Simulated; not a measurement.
# H2Eu4Ga6, PBE: a self-consistent calculation at fixed positions

Program: an electronic-structure code (development build), plane waves with its own PAW datasets. The cell is disordered. It was generated, and needn't be a real material.

## Input

Lengths are in Å, energies in eV and positions fractional. Keys for the starting density, mixing and convergence are left out.

```yaml
crystal:
  lattice:
    - [6.136779, -0.119283, 0.459169]
    - [0.435433, 6.186405, 0.641626]
    - [0.608348, 0.691879, 6.614767]
  atoms:
    - { symbol: H, position: [0.527486, 0.734859, 0.898509] }
    - { symbol: H, position: [0.303824, 0.713719, 0.892185] }
    - { symbol: Eu, position: [0.948217, 0.554584, 0.045686] }
    - { symbol: Eu, position: [0.451146, 0.977858, 0.587542] }
    - { symbol: Eu, position: [0.356514, 0.521747, 0.42289] }
    - { symbol: Eu, position: [0.982156, 0.944466, 0.346322] }
    - { symbol: Ga, position: [0.978918, 0.251986, 0.625634] }
    - { symbol: Ga, position: [0.421175, 0.917146, 0.094307] }
    - { symbol: Ga, position: [0.564775, 0.272087, 0.116993] }
    - { symbol: Ga, position: [0.810986, 0.015788, 0.949269] }
    - { symbol: Ga, position: [0.277491, 0.253934, 0.882506] }
    - { symbol: Ga, position: [0.732144, 0.578408, 0.631202] }
kpoints:
  mp_grid: { grid: [3, 3, 3], shift: [0.0, 0.0, 0.0] }
magnetization:
  spin_polarized: false
scf:
  occupations: { method: gaussian, width: 0.0352 }
  lower_state_search: "off"
hamiltonian:
  pseudopotentials: { kind: paw }
  xc: pbe
basis:
  ecutwfc: 420
```

## Result

- Free energy: -57768.1902 eV per cell, -4814.0159 eV per atom (its zero depends on the PAW datasets)
- Energy extrapolated to zero smearing: -57768.1622 eV per cell
- Valence electrons: 148
- k-points at the start of the run: 14
- Spin: not polarised

Electrons near each atom are the smooth valence density's integral over a sphere (radii in Å: H 0.66, Eu 1.40, Ga 1.40). The spheres may overlap, only waves up to 11 Å⁻¹ are summed, and the values aren't ionic charges.

| Atom | Electrons |
|---|---|
| H 1 | 0.58 |
| H 2 | 0.59 |
| Eu 3 | 14.76 |
| Eu 4 | 14.81 |
| Eu 5 | 14.83 |
| Eu 6 | 14.83 |
| Ga 7 | 12.13 |
| Ga 8 | 12.29 |
| Ga 9 | 12.18 |
| Ga 10 | 12.20 |
| Ga 11 | 12.13 |
| Ga 12 | 12.00 |

Long-wave Fourier components of the smooth valence density, as its integral over the cell times exp(-iG·r), in electrons:

| h k l | d, Å | Re | Im |
|---|---|---|---|
| 0 0 1 | 6.450 | 3.94 | 0.05 |
| 0 1 0 | 6.093 | 9.10 | -9.31 |
| 1 0 0 | 6.071 | -4.32 | 1.42 |
| 0 1 1 | 4.965 | 16.6 | -11.1 |
| 1 0 1 | 4.806 | -3.32 | 8.74 |
| 1 1 0 | 4.354 | -11.1 | -0.86 |
| 1 -1 0 | 4.248 | 0.60 | -0.30 |
| 1 1 1 | 4.135 | 5.61 | -5.66 |
| 1 0 -1 | 4.116 | 5.50 | 4.51 |
| 0 1 -1 | 4.036 | -5.06 | -5.66 |
| 1 -1 -1 | 3.606 | -4.96 | -14.4 |
| 1 -1 1 | 3.493 | -22.0 | -8.25 |
| 1 1 -1 | 3.243 | -34.7 | 35.6 |
| 0 0 2 | 3.225 | 27.9 | -17.3 |

This state isn't known to be the ground state.
